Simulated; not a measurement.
# Ir4Mo2, LDA with spin-orbit coupling: a self-consistent calculation at fixed positions

Program: an electronic-structure code (development build), plane waves with its own PAW datasets. The cell is a known structure type with other elements put in, then strained and with its atoms displaced. It was generated, and needn't be a real material.

## Input

Lengths are in Å, energies in eV and positions fractional. Keys for the starting density, mixing and convergence are left out.

```yaml
crystal:
  lattice:
    - [-0.004422, 3.406166, 3.366556]
    - [3.401473, -0.05749, 3.419624]
    - [3.339265, 3.397026, 0.004718]
  atoms:
    - { symbol: Ir, position: [0.635604, 0.63025, 0.625984], spin: 1, spin_axis: [0.70102, 0.71314, 0.00099] }
    - { symbol: Ir, position: [0.118856, 0.607277, 0.633366], spin: 1, spin_axis: [0.70102, 0.71314, 0.00099] }
    - { symbol: Ir, position: [0.618045, 0.63859, 0.137483], spin: 1, spin_axis: [0.70102, 0.71314, 0.00099] }
    - { symbol: Ir, position: [0.62163, 0.158815, 0.620091], spin: 1, spin_axis: [0.70102, 0.71314, 0.00099] }
    - { symbol: Mo, position: [0.982076, 0.996468, 0.031145], spin: 2, spin_axis: [0.70102, 0.71314, 0.00099] }
    - { symbol: Mo, position: [0.25311, 0.235791, 0.24976], spin: 2, spin_axis: [0.70102, 0.71314, 0.00099] }
kpoints:
  mp_grid: { grid: [5, 5, 5], shift: [0.0, 0.0, 0.0] }
magnetization:
  noncollinear: true
  spin_orbit: true
scf:
  occupations: { method: gaussian, width: 0.1011 }
hamiltonian:
  pseudopotentials: { kind: paw_fr }
  xc: lda
basis:
  ecutwfc: 420
```

## Result

- Free energy: -56459.9123 eV per cell, -9409.9854 eV per atom (its zero depends on the PAW datasets)
- Energy extrapolated to zero smearing: -56459.8985 eV per cell
- Valence electrons: 96
- k-points at the start of the run: 125
- Spin: spinor wavefunctions, with every site's spin moment under 0.01 μB

Electrons near each atom are the smooth valence density's integral over a sphere (radii in Å: Ir 1.40, Mo 1.40). The spheres may overlap, only waves up to 11 Å⁻¹ are summed, and the values aren't ionic charges.

| Atom | Electrons |
|---|---|
| Ir 1 | 17.24 |
| Ir 2 | 17.23 |
| Ir 3 | 17.23 |
| Ir 4 | 17.17 |
| Mo 5 | 12.88 |
| Mo 6 | 12.89 |

Long-wave Fourier components of the smooth valence density, as its integral over the cell times exp(-iG·r), in electrons:

| h k l | d, Å | Re | Im |
|---|---|---|---|
| 0 1 0 | 3.990 | -8.70 | 6.27 |
| 1 0 0 | 3.907 | -7.50 | 9.04 |
| 1 1 1 | 3.901 | -8.83 | -7.39 |
| 0 0 1 | 3.893 | -8.21 | 5.26 |
| 1 0 1 | 3.430 | 0.29 | -0.54 |
| 1 1 0 | 3.390 | -1.18 | 0.29 |
| 0 1 1 | 3.372 | 3.93 | -2.60 |
| 1 -1 0 | 2.428 | 11.9 | -0.63 |
| 0 1 -1 | 2.428 | 11.8 | 4.83 |
| 1 2 1 | 2.411 | 11.9 | 4.66 |
| 2 1 1 | 2.394 | 11.6 | -0.76 |
| 1 1 2 | 2.381 | 11.4 | 0.68 |
| 1 0 -1 | 2.371 | 11.2 | -0.52 |
| 1 -1 1 | 2.085 | 13.6 | -12.6 |

This state isn't known to be the ground state.
